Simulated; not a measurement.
# YbMoH, PBE: a self-consistent calculation at fixed positions

Program: an electronic-structure code (development build), plane waves with its own PAW datasets. The cell is disordered. It was generated, and needn't be a real material.

## Input

Lengths are in Å, energies in eV and positions fractional. Keys for the starting density, mixing and convergence are left out.

```yaml
crystal:
  lattice:
    - [4.121833, 0.312929, -0.013278]
    - [-0.306644, 3.978762, -0.112415]
    - [0.054635, -0.262872, 3.320706]
  atoms:
    - { symbol: Yb, position: [0.143039, 0.723455, 0.699561] }
    - { symbol: Mo, position: [0.641514, 0.247594, 0.966721] }
    - { symbol: H, position: [0.670671, 0.797316, 0.211762] }
kpoints:
  mp_grid: { grid: [4, 5, 5], shift: [0.5, 0.5, 0.5] }
magnetization:
  spin_polarized: false
scf:
  occupations: { method: fermi_dirac }
  lower_state_search: "off"
hamiltonian:
  pseudopotentials: { kind: paw }
  xc: pbe
basis:
  ecutwfc: 420
```

## Result

- Free energy: -18764.7972 eV per cell, -6254.9324 eV per atom (its zero depends on the PAW datasets)
- Energy extrapolated to zero smearing: -18764.7072 eV per cell
- Valence electrons: 39
- k-points at the start of the run: 50
- Spin: not polarised

Electrons near each atom are the smooth valence density's integral over a sphere (radii in Å: Yb 1.40, Mo 1.40, H 0.66). The spheres may overlap, only waves up to 11 Å⁻¹ are summed, and the values aren't ionic charges.

| Atom | Electrons |
|---|---|
| Yb 1 | 22.09 |
| Mo 2 | 12.36 |
| H 3 | 0.59 |

Long-wave Fourier components of the smooth valence density, as its integral over the cell times exp(-iG·r), in electrons:

| h k l | d, Å | Re | Im |
|---|---|---|---|
| 1 0 0 | 4.134 | 5.24 | -6.51 |
| 0 1 0 | 3.969 | -2.77 | 9.50 |
| 0 0 1 | 3.312 | 3.03 | 17.6 |
| 1 -1 0 | 2.863 | -19.2 | -11.7 |
| 1 1 0 | 2.862 | 15.6 | 16.4 |
| 0 1 -1 | 2.690 | 13.4 | -8.61 |
| 1 0 1 | 2.594 | 3.62 | 16.9 |
| 1 0 -1 | 2.576 | -17.4 | 0.39 |
| 0 1 1 | 2.418 | -10.7 | -12.3 |
| 1 -1 1 | 2.261 | 6.83 | -13.5 |
| 1 1 -1 | 2.248 | 11.3 | -9.56 |
| 1 1 1 | 2.091 | -8.71 | 9.19 |
| 1 -1 -1 | 2.082 | -6.80 | 10.5 |
| 2 0 0 | 2.067 | -3.93 | -16.8 |

This state isn't known to be the ground state.
